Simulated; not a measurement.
# Ba2RuCO2, a composed functional: a self-consistent calculation at fixed positions

Program: an electronic-structure code (development build), plane waves with its own PAW datasets. The cell is a known structure type with other elements put in, at an estimated volume. It was generated, and needn't be a real material.

## Input

Lengths are in Å, energies in eV and positions fractional. Keys for the starting density, mixing and convergence are left out.

```yaml
crystal:
  lattice:
    - [2.05155404, 3.55339249, 0.0]
    - [-2.05155404, 3.55339249, 0.0]
    - [0.0, -2.36892867, 9.16398746]
  atoms:
    - { symbol: Ba, position: [0.255, 0.255, 0.765] }
    - { symbol: Ba, position: [0.745, 0.745, 0.235] }
    - { symbol: Ru, position: [0.5, 0.5, 0.5], spin: 2.0 }
    - { symbol: C, position: [0.0, 0.0, 0.0] }
    - { symbol: O, position: [0.437, 0.437, 0.311] }
    - { symbol: O, position: [0.563, 0.563, 0.689] }
kpoints:
  mp_grid: { grid: [3, 3, 1], shift: [0, 0, 0] }
magnetization:
  spin_polarized: true
scf:
  occupations: { method: fermi_dirac }
hamiltonian:
  pseudopotentials: { kind: paw }
  xc: { exchange: pbe, correlation: pbe, exx: { coeff: 0.136 } }
basis:
  ecutwfc: 420
```

## Result

The hybrid ran on the mesh above. Its free energy and density were then corrected to a 5×5×2 mesh, by adding the change that a PBE run showed between the two meshes.

- Free energy: -19164.6153 eV per cell, -3194.1026 eV per atom (its zero depends on the PAW datasets)
- Valence electrons: 52
- k-points at the start of the run: 4
- Spin: collinear
- Total spin moment of the cell: about -1.4 μB

Electrons near each atom are the smooth valence density's integral over a sphere (radii in Å: Ba 1.40, Ru 1.40, C 1.06, O 0.95). The spheres may overlap, only waves up to 11 Å⁻¹ are summed, and the values aren't ionic charges. The spin moments are the program's own, from other spheres that don't overlap.

| Atom | Electrons | Spin moment, μB |
|---|---|---|
| Ba 1 | 7.47 | -0.03 |
| Ba 2 | 7.47 | -0.03 |
| Ru 3 | 16.12 | 0.56 |
| C 4 | 3.19 | -2.21 |
| O 5 | 5.88 | 0.07 |
| O 6 | 5.88 | 0.07 |

Long-wave Fourier components of the smooth valence density, as its integral over the cell times exp(-iG·r), in electrons:

| h k l | d, Å | Re | Im |
|---|---|---|---|
| 0 0 1 | 9.164 | -14.0 | 0.00 |
| 0 0 2 | 4.582 | -3.48 | 0.00 |
| 1 0 0 | 3.524 | -17.5 | 0.00 |
| 1 1 -1 | 3.524 | -17.5 | 0.00 |
| 0 1 0 | 3.524 | -17.5 | 0.00 |
| 1 0 -1 | 3.440 | 11.4 | 0.00 |
| 1 1 0 | 3.440 | 11.5 | 0.00 |
| 0 1 -1 | 3.440 | 11.4 | 0.00 |
| 1 0 1 | 3.156 | 19.8 | 0.00 |
| 0 1 1 | 3.156 | 19.8 | 0.00 |
| 1 1 -2 | 3.156 | 19.8 | 0.00 |
| 0 0 3 | 3.055 | -1.44 | 0.00 |
| 1 0 -2 | 2.984 | -4.59 | 0.00 |
| 0 1 -2 | 2.984 | -4.59 | 0.00 |

This state isn't known to be the ground state.
